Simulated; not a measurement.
# Gd2O6S2, PBE +U: a self-consistent calculation at fixed positions

Program: an electronic-structure code (development build), plane waves with its own PAW datasets. The cell is a known structure type with other elements put in, at an estimated volume. It was generated, and needn't be a real material.

## Input

Lengths are in Å, energies in eV and positions fractional. Keys for the starting density, mixing and convergence are left out.

```yaml
crystal:
  lattice:
    - [5.86437761, 0.0, 0.0]
    - [2.92243257, 5.08431731, 0.0]
    - [2.92243257, 1.69101096, 4.79486997]
  atoms:
    - { symbol: Gd, position: [0.25, 0.25, 0.25] }
    - { symbol: Gd, position: [0.75, 0.75, 0.75] }
    - { symbol: O, position: [0.79914, 0.70086, 0.25] }
    - { symbol: O, position: [0.25, 0.79914, 0.70086] }
    - { symbol: O, position: [0.70086, 0.25, 0.79914] }
    - { symbol: O, position: [0.20086, 0.29914, 0.75] }
    - { symbol: O, position: [0.75, 0.20086, 0.29914] }
    - { symbol: O, position: [0.29914, 0.75, 0.20086] }
    - { symbol: S, position: [0.0, 0.0, 0.0] }
    - { symbol: S, position: [0.5, 0.5, 0.5] }
kpoints:
  mp_grid: { grid: [4, 4, 4], shift: [0.0, 0.0, 0.0] }
magnetization:
  spin_polarized: true
scf:
  occupations: { method: fermi_dirac }
hamiltonian:
  pseudopotentials: { kind: paw }
  xc: pbe
  hubbard:
    projectors: all-electron-atomic
    sites: [{ species: Gd, l: f, u_eff: 6.91 }]
basis:
  ecutwfc: 420
```

## Result

- Free energy: -23869.9872 eV per cell, -2386.9987 eV per atom (its zero depends on the PAW datasets)
- Energy extrapolated to zero smearing: -23869.9546 eV per cell
- Valence electrons: 84
- k-points at the start of the run: 13
- Spin: collinear
- Total spin moment of the cell: about 14.0 μB

Electrons near each atom are the smooth valence density's integral over a sphere (radii in Å: Gd 1.40, O 0.95, S 1.32). The spheres may overlap, only waves up to 11 Å⁻¹ are summed, and the values aren't ionic charges. The spin moments are the program's own, from other spheres that don't overlap.

| Atom | Electrons | Spin moment, μB |
|---|---|---|
| Gd 1 | 15.30 | 6.98 |
| Gd 2 | 15.30 | 6.98 |
| O 3 | 5.51 | -0.03 |
| O 4 | 5.51 | -0.03 |
| O 5 | 5.51 | -0.03 |
| O 6 | 5.51 | -0.03 |
| O 7 | 5.51 | -0.03 |
| O 8 | 5.51 | -0.03 |
| S 9 | 5.21 | 0.00 |
| S 10 | 5.21 | 0.00 |

Long-wave Fourier components of the smooth valence density, as its integral over the cell times exp(-iG·r), in electrons:

| h k l | d, Å | Re | Im |
|---|---|---|---|
| 0 1 1 | 4.150 | -8.84 | 0.00 |
| 1 0 1 | 4.150 | -8.84 | 0.00 |
| 1 1 0 | 4.150 | -8.84 | 0.00 |
| 1 0 -1 | 2.937 | 15.2 | 0.00 |
| 0 1 -1 | 2.937 | 15.2 | 0.00 |
| 1 -1 0 | 2.937 | 15.2 | 0.00 |
| 1 1 2 | 2.932 | 16.9 | 0.00 |
| 1 2 1 | 2.932 | 16.9 | 0.00 |
| 2 1 1 | 2.932 | 16.9 | 0.00 |
| 2 0 1 | 2.503 | 9.24 | 0.00 |
| 2 1 0 | 2.503 | -9.24 | 0.00 |
| 0 1 2 | 2.503 | 9.24 | 0.00 |
| 0 2 1 | 2.503 | -9.24 | 0.00 |
| 1 0 2 | 2.503 | -9.24 | 0.00 |

This state isn't known to be the ground state.
